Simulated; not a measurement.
# Cd2Br2O2H2, PBE0: a self-consistent calculation at fixed positions

Program: an electronic-structure code (development build), plane waves with its own PAW datasets. The cell is a known structure type with other elements put in, at an estimated volume. It was generated, and needn't be a real material.

## Input

Lengths are in Å, energies in eV and positions fractional. Keys for the starting density, mixing and convergence are left out.

```yaml
crystal:
  lattice:
    - [1.88418, 3.263493, 0.0]
    - [-1.88418, 3.263493, 0.0]
    - [0.0, 0.0, 10.57406]
  atoms:
    - { symbol: Cd, position: [0.3333, 0.3334, 0.0] }
    - { symbol: Cd, position: [0.6666, 0.6667, 0.5] }
    - { symbol: Br, position: [0.3333, 0.3334, 0.337] }
    - { symbol: Br, position: [0.6666, 0.6667, 0.837] }
    - { symbol: O, position: [0.0, 0.0, 0.1] }
    - { symbol: O, position: [0.0, 0.0, 0.6] }
    - { symbol: H, position: [0.0, 0.0, 0.0] }
    - { symbol: H, position: [0.0, 0.0, 0.5] }
kpoints:
  mp_grid: { grid: [4, 4, 1], shift: [0, 0, 0] }
magnetization:
  spin_polarized: false
scf:
  occupations: { method: methfessel_paxton, width: 0.1781 }
hamiltonian:
  pseudopotentials: { kind: paw }
  xc: pbe0
basis:
  ecutwfc: 420
```

## Result

The hybrid ran on the mesh above. Its free energy and density were then corrected to a 6×6×2 mesh, by adding the change that a PBE run showed between the two meshes.

- Free energy: -23251.5449 eV per cell, -2906.4431 eV per atom (its zero depends on the PAW datasets)
- Valence electrons: 68
- k-points at the start of the run: 7
- Spin: not polarised

Electrons near each atom are the smooth valence density's integral over a sphere (radii in Å: Cd 1.40, Br 1.40, O 0.95, H 0.66). The spheres may overlap, only waves up to 11 Å⁻¹ are summed, and the values aren't ionic charges.

| Atom | Electrons |
|---|---|
| Cd 1 | 18.59 |
| Cd 2 | 18.59 |
| Br 3 | 6.12 |
| Br 4 | 6.12 |
| O 5 | 5.69 |
| O 6 | 5.69 |
| H 7 | 0.91 |
| H 8 | 0.91 |

Long-wave Fourier components of the smooth valence density, as the integral over the cell of the density times exp(-iG·r), in electrons:

| h k l | d, Å | Re | Im |
|---|---|---|---|
| 0 0 2 | 5.287 | 34.4 | -1.19 |
| 0 1 0 | 3.264 | -6.85 | 0.01 |
| 1 0 0 | 3.264 | -6.85 | -0.01 |
| 1 1 0 | 3.264 | -6.83 | 0.00 |
| 0 1 1 | 3.118 | -4.47 | -21.0 |
| 0 1 -1 | 3.118 | 4.46 | -21.0 |
| 1 0 1 | 3.118 | -4.46 | -21.0 |
| 1 0 -1 | 3.118 | 4.47 | -21.0 |
| 1 1 1 | 3.118 | 4.47 | 21.1 |
| 1 1 -1 | 3.118 | -4.47 | 21.1 |
| 0 1 2 | 2.777 | -8.02 | -10.3 |
| 0 1 -2 | 2.777 | -8.02 | 10.3 |
| 1 0 2 | 2.777 | -8.02 | -10.3 |
| 1 0 -2 | 2.777 | -8.02 | 10.3 |

This state isn't known to be the ground state.
